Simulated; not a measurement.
# C2ONH3, B3LYP: a self-consistent calculation at fixed positions

Program: an electronic-structure code (development build), plane waves with its own PAW datasets. The system is an isolated atom, molecule or cluster in a periodic box.

## Input

Lengths are in Å, energies in eV and positions fractional. Keys for the starting density, mixing and convergence are left out.

```yaml
crystal:
  lattice:
    - [11.582413, 0.0, 0.0]
    - [0.0, 10.791045, 0.0]
    - [0.0, 0.0, 11.2849]
  atoms:
    - { symbol: C, position: [0.512920402, 0.502644176, 0.522683609] }
    - { symbol: C, position: [0.479635231, 0.558625023, 0.625857996], spin: 1.0 }
    - { symbol: O, position: [0.62455134, 0.455300727, 0.510234537], spin: 1.0 }
    - { symbol: "N", position: [0.422022616, 0.488715716, 0.428873201] }
    - { symbol: H, position: [0.396406165, 0.591084119, 0.637092431] }
    - { symbol: H, position: [0.468382203, 0.462217912, 0.362907569] }
    - { symbol: H, position: [0.37544866, 0.408915881, 0.457698807] }
kpoints:
  mp_grid: { grid: [1, 1, 1], shift: [0, 0, 0] }
magnetization:
  spin_polarized: true
scf:
  occupations: { method: fermi_dirac, width: 0.0107 }
hamiltonian:
  pseudopotentials: { kind: paw }
  xc: b3lyp
basis:
  ecutwfc: 420
```

## Result

- Free energy: -1502.1651 eV per cell, -214.5950 eV per atom (its zero depends on the PAW datasets)
- Valence electrons: 22
- k-points at the start of the run: 1
- Spin: collinear
- Total spin moment of the cell: about 2.0 μB

Electrons near each atom are the smooth valence density's integral over a sphere (radii in Å: C 1.06, O 0.95, N 1.02, H 0.66). The spheres may overlap, only waves up to 11 Å⁻¹ are summed, and the values aren't ionic charges. The spin moments are the program's own, from other spheres that don't overlap.

| Atom | Electrons | Spin moment, μB |
|---|---|---|
| C 1 | 4.71 | -0.05 |
| C 2 | 4.11 | 0.27 |
| O 3 | 5.62 | 0.34 |
| N 4 | 5.42 | 0.01 |
| H 5 | 0.93 | 0.01 |
| H 6 | 1.08 | 0.00 |
| H 7 | 0.87 | 0.00 |

Long-wave Fourier components of the smooth valence density, as its integral over the cell times exp(-iG·r), in electrons:

| h k l | d, Å | Re | Im |
|---|---|---|---|
| 1 0 0 | 11.582 | -18.4 | 0.47 |
| 0 0 1 | 11.285 | -18.9 | 1.26 |
| 0 1 0 | 10.791 | -20.4 | -0.72 |
| 1 0 1 | 8.083 | 14.8 | -2.35 |
| 1 0 -1 | 8.083 | 16.6 | 0.20 |
| 1 1 0 | 7.895 | 18.2 | -0.31 |
| 1 -1 0 | 7.895 | 15.9 | -0.69 |
| 0 1 1 | 7.799 | 16.0 | 0.22 |
| 0 1 -1 | 7.799 | 19.2 | 2.12 |
| 1 1 1 | 6.469 | -13.3 | 1.95 |
| 1 1 -1 | 6.469 | -18.0 | -1.08 |
| 1 -1 1 | 6.469 | -14.1 | 2.12 |
| 1 -1 -1 | 6.469 | -13.1 | 1.20 |
| 2 0 0 | 5.791 | 9.95 | 0.40 |

This state isn't known to be the ground state.
